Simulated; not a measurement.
# Bi2S2FeSe, r2SCAN: a self-consistent calculation at fixed positions

Program: an electronic-structure code (development build), plane waves with its own PAW datasets. The cell is a crystal's, with a point defect. It was generated, and needn't be a real material.

## Input

Lengths are in Å, energies in eV and positions fractional. Keys for the starting density, mixing and convergence are left out.

```yaml
crystal:
  lattice:
    - [4.031882, -0.024679, -0.005202]
    - [-2.037314, 3.483054, 0.009313]
    - [-2.035144, 1.187239, 9.35922]
  atoms:
    - { symbol: Bi, position: [0.416497, 0.636203, 0.215401] }
    - { symbol: Bi, position: [0.645585, 0.455504, 0.795039] }
    - { symbol: S, position: [0.234676, 0.823489, 0.613304] }
    - { symbol: S, position: [0.735226, 0.103801, 0.351517] }
    - { symbol: Fe, position: [0.009787, 0.115308, 0.020666] }
    - { symbol: Se, position: [0.632858, 0.71074, 0.510106] }
kpoints:
  mp_grid: { grid: [5, 5, 2], shift: [0.0, 0.5, 0.0] }
magnetization:
  spin_polarized: false
scf:
  occupations: { method: fermi_dirac }
  lower_state_search: "off"
hamiltonian:
  pseudopotentials: { kind: paw }
  xc: r2scan
basis:
  ecutwfc: 500
```

## Result

- Free energy: -36588.3157 eV per cell, -6098.0526 eV per atom (its zero depends on the PAW datasets)
- Energy extrapolated to zero smearing: -36588.2016 eV per cell
- Valence electrons: 74
- k-points at the start of the run: 26
- Spin: not polarised

Electrons near each atom are the smooth valence density's integral over a sphere (radii in Å: Bi 1.40, S 1.32, Fe 1.40, Se 1.40). The spheres may overlap, only waves up to 11 Å⁻¹ are summed, and the values aren't ionic charges.

| Atom | Electrons |
|---|---|
| Bi 1 | 13.10 |
| Bi 2 | 12.78 |
| S 3 | 5.50 |
| S 4 | 6.15 |
| Fe 5 | 15.15 |
| Se 6 | 15.85 |

Long-wave Fourier components of the smooth valence density, as its integral over the cell times exp(-iG·r), in electrons:

| h k l | d, Å | Re | Im |
|---|---|---|---|
| 0 0 1 | 9.354 | -0.47 | -2.05 |
| 0 0 2 | 4.677 | 6.41 | -4.08 |
| 1 -1 -1 | 3.480 | -16.5 | 0.68 |
| 0 1 0 | 3.443 | -4.27 | 8.42 |
| 1 0 0 | 3.442 | -8.85 | 10.5 |
| 1 -1 0 | 3.397 | 20.1 | 14.1 |
| 0 1 1 | 3.372 | 9.55 | -24.3 |
| 1 0 -1 | 3.367 | 23.8 | -8.40 |
| 1 -1 -2 | 3.141 | 8.29 | 12.5 |
| 0 0 3 | 3.118 | -7.14 | 0.18 |
| 1 0 1 | 3.108 | 9.23 | -6.90 |
| 0 1 -1 | 3.106 | 2.24 | -13.9 |
| 1 -1 1 | 2.967 | 20.5 | 2.13 |
| 0 1 2 | 2.957 | 22.8 | -2.51 |

This state isn't known to be the ground state.
